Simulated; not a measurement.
# AgHg2Ca, r2SCAN with spin-orbit coupling: a self-consistent calculation at fixed positions

Program: an electronic-structure code (development build), plane waves with its own PAW datasets. The cell is a known structure type with other elements put in, then strained and with its atoms displaced. It was generated, and needn't be a real material.

## Input

Lengths are in Å, energies in eV and positions fractional. Keys for the starting density, mixing and convergence are left out.

```yaml
crystal:
  lattice:
    - [4.268403, -0.000103, 0.006761]
    - [-0.000103, 4.283046, -0.017797]
    - [0.006614, -0.017411, 4.192828]
  atoms:
    - { symbol: Ag, position: [0.061495, 0.953332, 0.947005] }
    - { symbol: Hg, position: [0.010801, 0.542153, 0.559259] }
    - { symbol: Hg, position: [0.551036, 0.980429, 0.497669] }
    - { symbol: Ca, position: [0.527165, 0.546386, 0.971534] }
kpoints:
  mp_grid: { grid: [4, 4, 4], shift: [0.0, 0.0, 0.0] }
magnetization:
  noncollinear: true
  spin_orbit: true
scf:
  occupations: { method: fermi_dirac, width: 0.0239 }
hamiltonian:
  pseudopotentials: { kind: paw_fr }
  xc: r2scan
basis:
  ecutwfc: 500
```

## Result

- Free energy: -37022.3167 eV per cell, -9255.5792 eV per atom (its zero depends on the PAW datasets)
- Energy extrapolated to zero smearing: -37022.3155 eV per cell
- Valence electrons: 69
- k-points at the start of the run: 36
- Spin: spinor wavefunctions, with every site's spin moment under 0.01 μB

Electrons near each atom are the smooth valence density's integral over a sphere (radii in Å: Ag 1.40, Hg 1.40, Ca 1.40). The spheres may overlap, only waves up to 11 Å⁻¹ are summed, and the values aren't ionic charges.

| Atom | Electrons |
|---|---|
| Ag 1 | 18.36 |
| Hg 2 | 18.94 |
| Hg 3 | 18.83 |
| Ca 4 | 8.77 |

Long-wave Fourier components of the smooth valence density, as its integral over the cell times exp(-iG·r), in electrons:

| h k l | d, Å | Re | Im |
|---|---|---|---|
| 0 1 0 | 4.283 | 8.25 | 12.6 |
| 1 0 0 | 4.268 | 7.90 | -0.70 |
| 0 0 1 | 4.193 | -8.59 | 11.7 |
| 1 -1 0 | 3.023 | -8.22 | -4.38 |
| 1 1 0 | 3.023 | -6.53 | 2.85 |
| 0 1 -1 | 3.009 | 7.66 | 2.14 |
| 1 0 1 | 2.996 | 7.65 | 0.83 |
| 1 0 -1 | 2.986 | 4.12 | -14.2 |
| 0 1 1 | 2.984 | 2.31 | -1.10 |
| 1 -1 1 | 2.462 | 33.8 | -8.36 |
| 1 1 -1 | 2.457 | 33.6 | -8.85 |
| 1 1 1 | 2.448 | 32.5 | -7.20 |
| 1 -1 -1 | 2.443 | 27.8 | -8.25 |
| 0 2 0 | 2.142 | 26.6 | 0.68 |

This state isn't known to be the ground state.
